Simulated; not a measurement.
# F6CdPtPd2LaBe3, PBE: a self-consistent calculation at fixed positions

Program: an electronic-structure code (development build), plane waves with its own PAW datasets. The cell is a stack of two films. It was generated, and needn't be a real material.

## Input

Lengths are in Å, energies in eV and positions fractional. Keys for the starting density, mixing and convergence are left out.

```yaml
crystal:
  lattice:
    - [5.069865, 0.020658, -0.011582]
    - [-2.517042, 4.366846, -0.001334]
    - [-0.021575, -0.015326, 9.442396]
  atoms:
    - { symbol: F, position: [0.697457, 0.111168, 0.450825] }
    - { symbol: F, position: [0.347996, 0.392562, 0.444884] }
    - { symbol: F, position: [0.070447, 0.774163, 0.45355] }
    - { symbol: F, position: [0.390532, 0.744811, 0.16521] }
    - { symbol: F, position: [0.722718, 0.453745, 0.16336] }
    - { symbol: F, position: [0.006424, 0.081053, 0.154678] }
    - { symbol: Cd, position: [0.042567, 0.433564, 0.302006] }
    - { symbol: Pt, position: [0.70295, 0.756305, 0.058276] }
    - { symbol: Pd, position: [0.826253, 0.613816, 0.66974] }
    - { symbol: Pd, position: [0.172585, 0.301437, 0.668186] }
    - { symbol: La, position: [0.509819, 0.95994, 0.672249] }
    - { symbol: Be, position: [0.00095, 0.955104, 0.877577] }
    - { symbol: Be, position: [0.006912, 0.461311, 0.883055] }
    - { symbol: Be, position: [0.505644, 0.458499, 0.877775] }
kpoints:
  mp_grid: { grid: [4, 4, 2], shift: [0.0, 0.5, 0.0] }
magnetization:
  spin_polarized: false
scf:
  occupations: { method: fermi_dirac }
  lower_state_search: "off"
hamiltonian:
  pseudopotentials: { kind: paw }
  xc: pbe
basis:
  ecutwfc: 420
```

## Result

- Free energy: -46098.3427 eV per cell, -3292.7388 eV per atom (its zero depends on the PAW datasets)
- Energy extrapolated to zero smearing: -46098.2608 eV per cell
- Valence electrons: 133
- k-points at the start of the run: 16
- Spin: not polarised

Electrons near each atom are the smooth valence density's integral over a sphere (radii in Å: F 0.96, Cd 1.40, Pt 1.40, Pd 1.40, La 1.40, Be 1.31). The spheres may overlap, only waves up to 11 Å⁻¹ are summed, and the values aren't ionic charges.

| Atom | Electrons |
|---|---|
| F 1 | 6.69 |
| F 2 | 6.65 |
| F 3 | 6.65 |
| F 4 | 6.79 |
| F 5 | 6.78 |
| F 6 | 6.81 |
| Cd 7 | 18.81 |
| Pt 8 | 17.80 |
| Pd 9 | 17.35 |
| Pd 10 | 17.34 |
| La 11 | 8.33 |
| Be 12 | 2.01 |
| Be 13 | 1.49 |
| Be 14 | 2.08 |

Long-wave Fourier components of the smooth valence density, as its integral over the cell times exp(-iG·r), in electrons:

| h k l | d, Å | Re | Im |
|---|---|---|---|
| 0 0 1 | 9.442 | -16.4 | -5.87 |
| 0 0 2 | 4.721 | -14.9 | -32.5 |
| 1 0 0 | 4.403 | 19.9 | 9.50 |
| 0 1 0 | 4.377 | -24.3 | 4.09 |
| 1 -1 0 | 4.372 | 8.82 | 13.3 |
| 1 0 -1 | 3.999 | -11.8 | 21.8 |
| 1 0 1 | 3.982 | -9.97 | 9.74 |
| 0 1 -1 | 3.976 | 6.45 | 12.4 |
| 1 -1 -1 | 3.971 | 1.03 | -10.1 |
| 0 1 1 | 3.966 | 9.38 | 23.0 |
| 1 -1 1 | 3.964 | 28.1 | 16.7 |
| 1 0 -2 | 3.229 | -28.3 | 4.74 |
| 0 1 -2 | 3.215 | 5.85 | 13.0 |
| 1 -1 -2 | 3.211 | 14.7 | 15.6 |

This state isn't known to be the ground state.
